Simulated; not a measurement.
# Hg2Ag4F4S2, r2SCAN with spin-orbit coupling: a self-consistent calculation at fixed positions

Program: an electronic-structure code (development build), plane waves with its own PAW datasets. The cell is a known structure type with other elements put in, at an estimated volume. It was generated, and needn't be a real material.

## Input

Lengths are in Å, energies in eV and positions fractional. Keys for the starting density, mixing and convergence are left out.

```yaml
crystal:
  lattice:
    - [0.0, 6.371898, 0.0]
    - [5.904463, -3.185949, 0.0]
    - [0.0, 0.0, -6.058972]
  atoms:
    - { symbol: Hg, position: [0.016, 0.0, 0.082] }
    - { symbol: Hg, position: [0.984, 0.0, 0.582] }
    - { symbol: Ag, position: [0.4968, 0.6722, 0.2339] }
    - { symbol: Ag, position: [0.5032, 0.3278, 0.7339] }
    - { symbol: Ag, position: [0.8246, 0.3278, 0.2339] }
    - { symbol: Ag, position: [0.1754, 0.6722, 0.7339] }
    - { symbol: F, position: [0.4365, 0.3048, 0.323] }
    - { symbol: F, position: [0.5635, 0.6952, 0.823] }
    - { symbol: F, position: [0.1317, 0.6952, 0.323] }
    - { symbol: F, position: [0.8683, 0.3048, 0.823] }
    - { symbol: S, position: [0.774, 0.0, 0.33] }
    - { symbol: S, position: [0.226, 0.0, 0.83] }
kpoints:
  mp_grid: { grid: [3, 3, 3], shift: [0.0, 0.0, 0.0] }
magnetization:
  noncollinear: true
  spin_orbit: true
scf:
  occupations: { method: fermi_dirac }
hamiltonian:
  pseudopotentials: { kind: paw_fr }
  xc: r2scan
basis:
  ecutwfc: 500
```

## Result

- Free energy: -63034.6571 eV per cell, -5252.8881 eV per atom (its zero depends on the PAW datasets)
- Energy extrapolated to zero smearing: -63034.6571 eV per cell
- Valence electrons: 156
- k-points at the start of the run: 8
- Spin: spinor wavefunctions, with every site's spin moment under 0.01 μB

Electrons near each atom are the smooth valence density's integral over a sphere (radii in Å: Hg 1.40, Ag 1.40, F 0.96, S 1.32). The spheres may overlap, only waves up to 11 Å⁻¹ are summed, and the values aren't ionic charges.

| Atom | Electrons |
|---|---|
| Hg 1 | 19.18 |
| Hg 2 | 19.18 |
| Ag 3 | 18.10 |
| Ag 4 | 18.10 |
| Ag 5 | 18.10 |
| Ag 6 | 18.10 |
| F 7 | 6.66 |
| F 8 | 6.66 |
| F 9 | 6.66 |
| F 10 | 6.66 |
| S 11 | 6.55 |
| S 12 | 6.55 |

Long-wave Fourier components of the smooth valence density, as its integral over the cell times exp(-iG·r), in electrons:

| h k l | d, Å | Re | Im |
|---|---|---|---|
| 0 1 0 | 5.904 | 3.93 | 0.00 |
| 1 0 0 | 5.608 | 14.0 | 0.00 |
| 1 -1 0 | 5.608 | 14.0 | 0.00 |
| 1 0 1 | 4.115 | 18.7 | 2.54 |
| 1 0 -1 | 4.115 | -18.7 | 2.54 |
| 1 -1 1 | 4.115 | 18.7 | 2.54 |
| 1 -1 -1 | 4.115 | -18.7 | 2.54 |
| 1 1 0 | 3.349 | 61.4 | 0.00 |
| 1 -2 0 | 3.349 | 61.4 | 0.00 |
| 2 -1 0 | 3.186 | -23.8 | 0.00 |
| 0 0 2 | 3.030 | -53.5 | -9.33 |
| 0 2 0 | 2.952 | -15.8 | 0.00 |
| 1 1 1 | 2.931 | -20.4 | -17.8 |
| 1 1 -1 | 2.931 | 20.4 | -17.8 |

This state isn't known to be the ground state.
